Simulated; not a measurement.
# Na2Ni2O6, PBE: a self-consistent calculation at fixed positions

Program: an electronic-structure code (development build), plane waves with its own PAW datasets. The cell is a known structure type with other elements put in, at an estimated volume. It was generated, and needn't be a real material.

## Input

Lengths are in Å, energies in eV and positions fractional. Keys for the starting density, mixing and convergence are left out.

```yaml
crystal:
  lattice:
    - [2.557028, 4.428898, 0.0]
    - [-2.557028, 4.428898, 0.0]
    - [0.0, -2.952598, 4.988165]
  atoms:
    - { symbol: Na, position: [0.357, 0.357, 0.071] }
    - { symbol: Na, position: [0.643, 0.643, 0.929] }
    - { symbol: Ni, position: [0.1494, 0.1494, 0.4482], spin: 2.0 }
    - { symbol: Ni, position: [0.8506, 0.8506, 0.5518], spin: 2.0 }
    - { symbol: O, position: [0.545, 0.981, 0.717] }
    - { symbol: O, position: [0.191, 0.545, 0.717] }
    - { symbol: O, position: [0.981, 0.191, 0.717] }
    - { symbol: O, position: [0.455, 0.019, 0.283] }
    - { symbol: O, position: [0.809, 0.455, 0.283] }
    - { symbol: O, position: [0.019, 0.809, 0.283] }
kpoints:
  mp_grid: { grid: [4, 4, 4], shift: [0.0, 0.0, 0.0] }
magnetization:
  spin_polarized: true
scf:
  occupations: { method: methfessel_paxton, width: 0.0134 }
hamiltonian:
  pseudopotentials: { kind: paw }
  xc: pbe
basis:
  ecutwfc: 420
```

## Result

- Free energy: -18048.9554 eV per cell, -1804.8955 eV per atom (its zero depends on the PAW datasets)
- Energy extrapolated to zero smearing: -18048.9554 eV per cell
- Valence electrons: 90
- k-points at the start of the run: 36 (the crystal's symmetry wasn't imposed)
- Spin: collinear
- Total spin moment of the cell: about 2.0 μB

Electrons near each atom are the smooth valence density's integral over a sphere (radii in Å: Na 1.40, Ni 1.38, O 0.95). The spheres may overlap, only waves up to 11 Å⁻¹ are summed, and the values aren't ionic charges. The spin moments are the program's own, from other spheres that don't overlap.

| Atom | Electrons | Spin moment, μB |
|---|---|---|
| Na 1 | 8.55 | 0.00 |
| Na 2 | 8.55 | 0.00 |
| Ni 3 | 18.51 | 0.33 |
| Ni 4 | 18.51 | 0.33 |
| O 5 | 5.52 | 0.19 |
| O 6 | 5.52 | 0.19 |
| O 7 | 5.52 | 0.19 |
| O 8 | 5.52 | 0.19 |
| O 9 | 5.52 | 0.19 |
| O 10 | 5.52 | 0.19 |

Long-wave Fourier components of the smooth valence density, as its integral over the cell times exp(-iG·r), in electrons:

| h k l | d, Å | Re | Im |
|---|---|---|---|
| 0 0 1 | 4.988 | -22.5 | 0.00 |
| 0 1 0 | 4.247 | 12.6 | 0.00 |
| 1 0 0 | 4.247 | 12.6 | 0.00 |
| 1 1 -1 | 4.247 | 12.6 | 0.00 |
| 0 1 -1 | 3.811 | -18.1 | 0.00 |
| 1 0 -1 | 3.811 | -18.1 | 0.00 |
| 1 1 0 | 3.811 | -18.1 | 0.00 |
| 0 1 1 | 2.858 | -29.3 | 0.00 |
| 1 0 1 | 2.858 | -29.3 | 0.00 |
| 1 1 -2 | 2.858 | -29.3 | 0.00 |
| 1 -1 0 | 2.557 | 27.0 | 0.00 |
| 1 2 -1 | 2.557 | 27.0 | 0.00 |
| 2 1 -1 | 2.557 | 27.0 | 0.00 |
| 0 0 2 | 2.494 | 5.94 | 0.00 |

This state isn't known to be the ground state.
